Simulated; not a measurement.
# BaBr2, PBEsol: a self-consistent calculation at fixed positions

Program: an electronic-structure code (development build), plane waves with its own PAW datasets. The cell is a known structure type with other elements put in, then strained and with its atoms displaced. It was generated, and needn't be a real material.

## Input

Lengths are in Å, energies in eV and positions fractional. Keys for the starting density, mixing and convergence are left out.

```yaml
crystal:
  lattice:
    - [-0.012901, 3.701151, 3.716691]
    - [3.697933, -0.002278, 3.706067]
    - [3.699781, 3.692375, -0.004125]
  atoms:
    - { symbol: Ba, position: [0.005556, 0.019311, 0.010467] }
    - { symbol: Br, position: [0.226356, 0.258564, 0.230916] }
    - { symbol: Br, position: [0.762787, 0.74302, 0.716483] }
kpoints:
  mp_grid: { grid: [4, 4, 4], shift: [0.5, 0.0, 0.0] }
magnetization:
  spin_polarized: false
scf:
  occupations: { method: gaussian, width: 0.011 }
  lower_state_search: "off"
hamiltonian:
  pseudopotentials: { kind: paw }
  xc: pbesol
basis:
  ecutwfc: 420
```

## Result

- Free energy: -11342.0423 eV per cell, -3780.6808 eV per atom (its zero depends on the PAW datasets)
- Energy extrapolated to zero smearing: -11342.0423 eV per cell
- Valence electrons: 24
- k-points at the start of the run: 32
- Spin: not polarised

Electrons near each atom are the smooth valence density's integral over a sphere (radii in Å: Ba 1.40, Br 1.40). The spheres may overlap, only waves up to 11 Å⁻¹ are summed, and the values aren't ionic charges.

| Atom | Electrons |
|---|---|
| Ba 1 | 7.38 |
| Br 2 | 6.16 |
| Br 3 | 6.15 |

Long-wave Fourier components of the smooth valence density, as its integral over the cell times exp(-iG·r), in electrons:

| h k l | d, Å | Re | Im |
|---|---|---|---|
| 1 0 0 | 4.291 | 6.66 | -0.16 |
| 0 0 1 | 4.278 | 5.15 | -0.43 |
| 0 1 0 | 4.275 | 5.08 | -0.67 |
| 1 1 1 | 4.271 | 5.24 | -1.25 |
| 1 1 0 | 3.713 | -3.31 | -0.99 |
| 0 1 1 | 3.705 | -3.20 | -2.18 |
| 1 0 1 | 3.698 | -3.10 | -2.08 |
| 1 0 -1 | 2.628 | 6.85 | -0.48 |
| 2 1 1 | 2.623 | 6.66 | 0.31 |
| 1 -1 0 | 2.621 | 6.83 | 0.39 |
| 0 1 -1 | 2.618 | 6.78 | -0.87 |
| 1 2 1 | 2.618 | 6.61 | -0.05 |
| 1 1 2 | 2.614 | 6.43 | 0.78 |
| 2 1 0 | 2.242 | 1.12 | -0.34 |

This state isn't known to be the ground state.
